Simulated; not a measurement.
# Ni4Se4Tl2, PBE: a self-consistent calculation at fixed positions

Program: an electronic-structure code (development build), plane waves with its own PAW datasets. The cell is strained, with displaced atoms. It was generated, and needn't be a real material.

## Input

Lengths are in Å, energies in eV and positions fractional. Keys for the starting density, mixing and convergence are left out.

```yaml
crystal:
  lattice:
    - [0.046171, 7.867307, -0.077042]
    - [3.709696, 0.023085, -0.047215]
    - [1.948278, 2.045178, -7.058191]
  atoms:
    - { symbol: Ni, position: [0.368065, 0.25343, 0.497597] }
    - { symbol: Ni, position: [0.870717, 0.238197, 0.509566] }
    - { symbol: Ni, position: [0.117532, 0.752081, 0.489332] }
    - { symbol: Ni, position: [0.628602, 0.751976, 0.498859] }
    - { symbol: Se, position: [0.182506, 0.360431, 0.28087] }
    - { symbol: Se, position: [0.681088, 0.353074, 0.288509] }
    - { symbol: Se, position: [0.321368, 0.647843, 0.715876] }
    - { symbol: Se, position: [0.831563, 0.650226, 0.711218] }
    - { symbol: Tl, position: [0.000834, 0.001784, 0.007802] }
    - { symbol: Tl, position: [0.501456, 0.012117, 0.99877] }
kpoints:
  mp_grid: { grid: [3, 5, 3], shift: [0.0, 0.0, 0.0] }
magnetization:
  spin_polarized: false
scf:
  occupations: { method: fermi_dirac }
  lower_state_search: "off"
hamiltonian:
  pseudopotentials: { kind: paw }
  xc: pbe
basis:
  ecutwfc: 420
```

## Result

- Free energy: -68126.0039 eV per cell, -6812.6004 eV per atom (its zero depends on the PAW datasets)
- Energy extrapolated to zero smearing: -68125.8229 eV per cell
- Valence electrons: 162
- k-points at the start of the run: 23
- Spin: not polarised

Electrons near each atom are the smooth valence density's integral over a sphere (radii in Å: Ni 1.38, Se 1.40, Tl 1.40). The spheres may overlap, only waves up to 11 Å⁻¹ are summed, and the values aren't ionic charges.

| Atom | Electrons |
|---|---|
| Ni 1 | 17.64 |
| Ni 2 | 17.76 |
| Ni 3 | 17.73 |
| Ni 4 | 17.67 |
| Se 5 | 15.10 |
| Se 6 | 15.09 |
| Se 7 | 15.04 |
| Se 8 | 15.16 |
| Tl 9 | 11.13 |
| Tl 10 | 11.13 |

Long-wave Fourier components of the smooth valence density, as the integral over the cell of the density times exp(-iG·r), in electrons:

| h k l | d, Å | Re | Im |
|---|---|---|---|
| 1 0 0 | 7.536 | 1.76 | 0.20 |
| 0 0 1 | 7.013 | -58.2 | -1.02 |
| 1 0 1 | 6.077 | -2.31 | -1.17 |
| 1 0 -1 | 4.527 | 0.21 | -1.68 |
| 2 0 1 | 3.806 | -14.7 | 0.74 |
| 2 0 0 | 3.768 | -14.7 | 1.28 |
| 0 1 1 | 3.607 | -14.0 | -0.64 |
| 1 0 2 | 3.599 | 2.36 | -0.51 |
| 0 1 0 | 3.564 | -11.8 | -0.13 |
| 0 0 2 | 3.506 | 31.0 | -0.30 |
| 1 1 1 | 3.358 | 0.85 | -1.46 |
| 1 -1 0 | 3.311 | 0.97 | -0.06 |
| 1 -1 -1 | 3.159 | -0.62 | 0.67 |
| 1 1 0 | 3.140 | 0.09 | 3.48 |

This state isn't known to be the ground state. Spin polarisation was switched off, and a magnetic state may lie much lower.
